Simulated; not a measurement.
# Sn6C6Rb, a composed functional: a self-consistent calculation at fixed positions

Program: an electronic-structure code (development build), plane waves with its own PAW datasets. The system is an isolated atom, molecule or cluster in a periodic box.

## Input

Lengths are in Å, energies in eV and positions fractional. Keys for the starting density, mixing and convergence are left out.

```yaml
crystal:
  lattice:
    - [16.846704, 0.0, 0.0]
    - [0.0, 17.200174, 0.0]
    - [0.0, 0.0, 14.680304]
  atoms:
    - { symbol: Sn, position: [0.579380538, 0.675144285, 0.428784125] }
    - { symbol: Sn, position: [0.331671692, 0.449492147, 0.380617106] }
    - { symbol: C, position: [0.346736771, 0.548826697, 0.439250143] }
    - { symbol: C, position: [0.469488136, 0.661876696, 0.463572168] }
    - { symbol: Sn, position: [0.362293448, 0.646990947, 0.498907628] }
    - { symbol: Sn, position: [0.640303276, 0.353654029, 0.501080968] }
    - { symbol: Rb, position: [0.501682331, 0.500625545, 0.499500264] }
    - { symbol: C, position: [0.625443269, 0.612660114, 0.523673911] }
    - { symbol: C, position: [0.65488147, 0.451206279, 0.560071642] }
    - { symbol: Sn, position: [0.668328308, 0.55075727, 0.619382894] }
    - { symbol: C, position: [0.377411534, 0.386411508, 0.47604647] }
    - { symbol: C, position: [0.532336247, 0.339473099, 0.53684998] }
    - { symbol: Sn, position: [0.423478687, 0.324855715, 0.571007552] }
kpoints:
  mp_grid: { grid: [1, 1, 1], shift: [0.0, 0.0, 0.0] }
magnetization:
  spin_polarized: true
scf:
  occupations: { method: gaussian, width: 0.0118 }
hamiltonian:
  pseudopotentials: { kind: paw }
  xc: { exchange: { rpbe: 0.89, slater: 0.11 }, correlation: pbe }
basis:
  ecutwfc: 420
```

## Result

- Free energy: -40788.3622 eV per cell, -3137.5663 eV per atom (its zero depends on the PAW datasets)
- Energy extrapolated to zero smearing: -40788.3622 eV per cell
- Valence electrons: 117
- k-points at the start of the run: 1
- Spin: collinear
- Total spin moment of the cell: about 3.0 μB

Electrons near each atom are the smooth valence density's integral over a sphere (radii in Å: Sn 1.40, C 1.06, Rb 1.40). The spheres may overlap, only waves up to 11 Å⁻¹ are summed, and the values aren't ionic charges. The spin moments are the program's own, from other spheres that don't overlap.

| Atom | Electrons | Spin moment, μB |
|---|---|---|
| Sn 1 | 12.74 | 0.01 |
| Sn 2 | 12.73 | 0.02 |
| C 3 | 3.75 | 0.34 |
| C 4 | 3.76 | 0.00 |
| Sn 5 | 12.79 | 0.01 |
| Sn 6 | 12.80 | 0.01 |
| Rb 7 | 7.58 | 0.01 |
| C 8 | 3.77 | 0.31 |
| C 9 | 3.76 | 0.34 |
| Sn 10 | 12.76 | 0.02 |
| C 11 | 3.75 | 0.34 |
| C 12 | 3.76 | 0.02 |
| Sn 13 | 12.77 | 0.01 |

Long-wave Fourier components of the smooth valence density, as its integral over the cell times exp(-iG·r), in electrons:

| h k l | d, Å | Re | Im |
|---|---|---|---|
| 0 1 0 | 17.200 | -81.4 | 0.09 |
| 1 0 0 | 16.847 | -81.7 | 0.57 |
| 0 0 1 | 14.680 | -103 | -0.06 |
| 1 1 0 | 12.035 | 51.9 | -0.48 |
| 1 -1 0 | 12.035 | 57.0 | -0.31 |
| 0 1 1 | 11.166 | 76.9 | -0.03 |
| 0 1 -1 | 11.166 | 64.2 | -0.12 |
| 1 0 1 | 11.068 | 59.0 | -0.51 |
| 1 0 -1 | 11.068 | 87.2 | -0.55 |
| 1 1 1 | 9.307 | -40.9 | 0.52 |
| 1 1 -1 | 9.307 | -56.4 | 0.41 |
| 1 -1 1 | 9.307 | -24.8 | 0.18 |
| 1 -1 -1 | 9.307 | -70.9 | 0.40 |
| 0 2 0 | 8.600 | 10.5 | -0.04 |

This state isn't known to be the ground state.
